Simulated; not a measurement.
# Ag2O2S2La2, a composed functional: a self-consistent calculation at fixed positions

Program: an electronic-structure code (development build), plane waves with its own PAW datasets. The cell is disordered. It was generated, and needn't be a real material.

## Input

Lengths are in Å, energies in eV and positions fractional. Keys for the starting density, mixing and convergence are left out.

```yaml
crystal:
  lattice:
    - [5.114979, -0.226082, 0.139188]
    - [-0.377317, 5.643488, 0.192817]
    - [-0.956657, 0.010029, 5.619069]
  atoms:
    - { symbol: Ag, position: [0.396328, 0.72061, 0.881352] }
    - { symbol: Ag, position: [0.876528, 0.94632, 0.086735] }
    - { symbol: O, position: [0.466018, 0.954785, 0.259777] }
    - { symbol: O, position: [0.843958, 0.68093, 0.799822] }
    - { symbol: S, position: [0.050976, 0.796266, 0.531089] }
    - { symbol: S, position: [0.273959, 0.236548, 0.084034] }
    - { symbol: La, position: [0.362294, 0.247615, 0.599345] }
    - { symbol: La, position: [0.814205, 0.434042, 0.21148] }
kpoints:
  mp_grid: { grid: [4, 3, 3], shift: [0.0, 0.5, 0.0] }
magnetization:
  spin_polarized: false
scf:
  occupations: { method: fermi_dirac }
  lower_state_search: "off"
hamiltonian:
  pseudopotentials: { kind: paw }
  xc:
    exchange: { pbe: { weight: 1.0, kappa: 0.452, mu: 0.2449 } }
    correlation: { pbe: { weight: 1.0, beta: 0.0611 } }
basis:
  ecutwfc: 420
```

## Result

- Free energy: -30658.5088 eV per cell, -3832.3136 eV per atom (its zero depends on the PAW datasets)
- Energy extrapolated to zero smearing: -30658.4458 eV per cell
- Valence electrons: 84
- k-points at the start of the run: 19
- Spin: not polarised

Electrons near each atom are the smooth valence density's integral over a sphere (radii in Å: Ag 1.40, O 0.95, S 1.32, La 1.40). The spheres may overlap, only waves up to 11 Å⁻¹ are summed, and the values aren't ionic charges.

| Atom | Electrons |
|---|---|
| Ag 1 | 18.04 |
| Ag 2 | 18.16 |
| O 3 | 5.43 |
| O 4 | 5.47 |
| S 5 | 5.30 |
| S 6 | 5.44 |
| La 7 | 8.21 |
| La 8 | 8.29 |

Long-wave Fourier components of the smooth valence density, as its integral over the cell times exp(-iG·r), in electrons:

| h k l | d, Å | Re | Im |
|---|---|---|---|
| 0 0 1 | 5.640 | 22.9 | -2.16 |
| 0 1 0 | 5.622 | 10.4 | 17.4 |
| 1 0 0 | 5.043 | -1.90 | 0.15 |
| 0 1 1 | 4.046 | -5.17 | 2.90 |
| 1 0 -1 | 4.044 | -11.6 | 16.1 |
| 1 -1 0 | 3.965 | 7.95 | 3.28 |
| 0 1 -1 | 3.921 | 18.4 | 24.3 |
| 1 1 0 | 3.574 | 2.08 | 2.63 |
| 1 0 1 | 3.527 | 12.5 | -2.52 |
| 1 -1 -1 | 3.462 | 8.43 | 16.5 |
| 1 1 -1 | 3.129 | 6.47 | -4.36 |
| 1 -1 1 | 3.062 | 3.90 | 15.7 |
| 1 1 1 | 2.919 | 12.6 | 1.96 |
| 0 0 2 | 2.820 | 0.12 | -3.46 |

This state isn't known to be the ground state.
